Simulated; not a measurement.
# Tl2Se4Al2, r2SCAN: a self-consistent calculation at fixed positions

Program: an electronic-structure code (development build), plane waves with its own PAW datasets. The cell is strained, with displaced atoms. It was generated, and needn't be a real material.

## Input

Lengths are in Å, energies in eV and positions fractional. Keys for the starting density, mixing and convergence are left out.

```yaml
crystal:
  lattice:
    - [-0.293857, -0.136444, 6.128597]
    - [3.84457, -4.145043, 2.963119]
    - [4.442343, 4.448958, -3.340882]
  atoms:
    - { symbol: Tl, position: [0.252839, 0.028099, 0.005214] }
    - { symbol: Tl, position: [0.732524, 0.992811, 0.980903] }
    - { symbol: Se, position: [0.657024, 0.506125, 0.837694] }
    - { symbol: Se, position: [0.163753, 0.154003, 0.496861] }
    - { symbol: Se, position: [0.341702, 0.507707, 0.16337] }
    - { symbol: Se, position: [0.840988, 0.826085, 0.503092] }
    - { symbol: Al, position: [0.752311, 0.5031, 0.517767] }
    - { symbol: Al, position: [0.254003, 0.498088, 0.48823] }
kpoints:
  mp_grid: { grid: [4, 3, 3], shift: [0.0, 0.5, 0.5] }
magnetization:
  spin_polarized: false
scf:
  occupations: { method: cold, width: 0.1307 }
  lower_state_search: "off"
hamiltonian:
  pseudopotentials: { kind: paw }
  xc: r2scan
basis:
  ecutwfc: 500
```

## Result

- Free energy: -45916.5708 eV per cell, -5739.5714 eV per atom (its zero depends on the PAW datasets)
- Energy extrapolated to zero smearing: -45916.5708 eV per cell
- Valence electrons: 96
- k-points at the start of the run: 19
- Spin: not polarised

Electrons near each atom are the smooth valence density's integral over a sphere (radii in Å: Tl 1.40, Se 1.40, Al 1.40). The spheres may overlap, only waves up to 11 Å⁻¹ are summed, and the values aren't ionic charges.

| Atom | Electrons |
|---|---|
| Tl 1 | 11.19 |
| Tl 2 | 11.19 |
| Se 3 | 15.05 |
| Se 4 | 15.03 |
| Se 5 | 15.02 |
| Se 6 | 15.10 |
| Al 7 | 2.04 |
| Al 8 | 2.00 |

Long-wave Fourier components of the smooth valence density, as the integral over the cell of the density times exp(-iG·r), in electrons:

| h k l | d, Å | Re | Im |
|---|---|---|---|
| 0 0 1 | 6.112 | 3.92 | 0.95 |
| 0 1 0 | 5.701 | 3.61 | 0.79 |
| 1 0 -1 | 5.135 | -1.80 | 0.29 |
| 1 1 -1 | 5.038 | -0.81 | 1.18 |
| 1 0 0 | 4.859 | -1.81 | -0.33 |
| 1 1 0 | 4.706 | -0.80 | -1.11 |
| 0 1 -1 | 4.218 | -6.05 | -2.22 |
| 0 1 1 | 4.122 | -7.01 | -0.68 |
| 1 0 -2 | 3.390 | 36.3 | 0.03 |
| 1 1 -2 | 3.387 | -35.2 | 0.26 |
| 1 -1 -1 | 3.195 | -30.9 | 1.39 |
| 1 0 1 | 3.157 | -36.9 | -0.03 |
| 1 -1 0 | 3.145 | 35.4 | -1.11 |
| 1 2 -1 | 3.125 | 28.8 | 2.11 |

This state isn't known to be the ground state.
